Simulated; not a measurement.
# VO2Li, PBE +U: a self-consistent calculation at fixed positions

Program: an electronic-structure code (development build), plane waves with its own PAW datasets. The cell is strained, with displaced atoms. It was generated, and needn't be a real material.

## Input

Lengths are in Å, energies in eV and positions fractional. Keys for the starting density, mixing and convergence are left out.

```yaml
crystal:
  lattice:
    - [2.953134, 0.008986, 0.021534]
    - [-1.468785, 2.432302, -0.025066]
    - [-1.436598, 0.779115, 5.220118]
  atoms:
    - { symbol: V, position: [0.455807, 0.489013, 0.5011], spin: 2.0 }
    - { symbol: O, position: [0.243109, 0.771913, 0.75211] }
    - { symbol: O, position: [0.778179, 0.263557, 0.284974] }
    - { symbol: Li, position: [0.980432, 0.005558, 0.024605] }
kpoints:
  mp_grid: { grid: [7, 7, 4], shift: [0.0, 0.0, 0.0] }
magnetization:
  spin_polarized: true
  magnetic_field: -4.26
scf:
  occupations: { method: fermi_dirac, width: 0.0819 }
hamiltonian:
  pseudopotentials: { kind: paw }
  xc: pbe
  hubbard:
    projectors: all-electron-ortho-atomic
    sites: [{ species: V, l: d, u_eff: 2.94 }]
basis:
  ecutwfc: 420
```

## Result

- Free energy: -4253.4942 eV per cell, -1063.3735 eV per atom (its zero depends on the PAW datasets)
- Energy extrapolated to zero smearing: -4253.4942 eV per cell
- Valence electrons: 28
- k-points at the start of the run: 99
- Spin: collinear
- Total spin moment of the cell: about -2.0 μB

Electrons near each atom are the smooth valence density's integral over a sphere (radii in Å: V 1.40, O 0.95, Li 1.40). The spheres may overlap, only waves up to 11 Å⁻¹ are summed, and the values aren't ionic charges. The spin moments are the program's own, from other spheres that don't overlap.

| Atom | Electrons | Spin moment, μB |
|---|---|---|
| V 1 | 12.72 | -1.47 |
| O 2 | 5.69 | 0.00 |
| O 3 | 5.78 | -0.01 |
| Li 4 | 3.14 | 0.00 |

Eigenvalues of the Hubbard occupation matrices (spin up; spin down):

- V 1 3d: 0.08 0.08 0.10 0.21 0.22; 0.18 0.26 0.27 0.97 0.98

Long-wave Fourier components of the smooth valence density, as its integral over the cell times exp(-iG·r), in electrons:

| h k l | d, Å | Re | Im |
|---|---|---|---|
| 0 0 1 | 5.235 | -9.58 | -0.12 |
| 0 0 2 | 2.618 | 1.37 | 1.24 |
| 1 0 0 | 2.503 | -4.31 | -1.78 |
| 1 -1 -1 | 2.479 | -5.55 | -1.05 |
| 0 1 0 | 2.412 | -5.02 | -0.57 |
| 1 -1 0 | 2.411 | 0.91 | 1.37 |
| 1 0 -1 | 2.406 | 0.68 | 2.05 |
| 0 1 1 | 2.320 | 1.21 | 1.76 |
| 1 0 1 | 2.135 | 13.9 | 0.42 |
| 1 -1 -2 | 2.102 | 13.5 | 3.79 |
| 0 1 -1 | 2.081 | 13.8 | 0.67 |
| 1 -1 1 | 1.982 | -2.68 | -1.23 |
| 1 0 -2 | 1.965 | -3.53 | -0.95 |
| 0 1 2 | 1.915 | -3.15 | -1.14 |

This state isn't known to be the ground state.
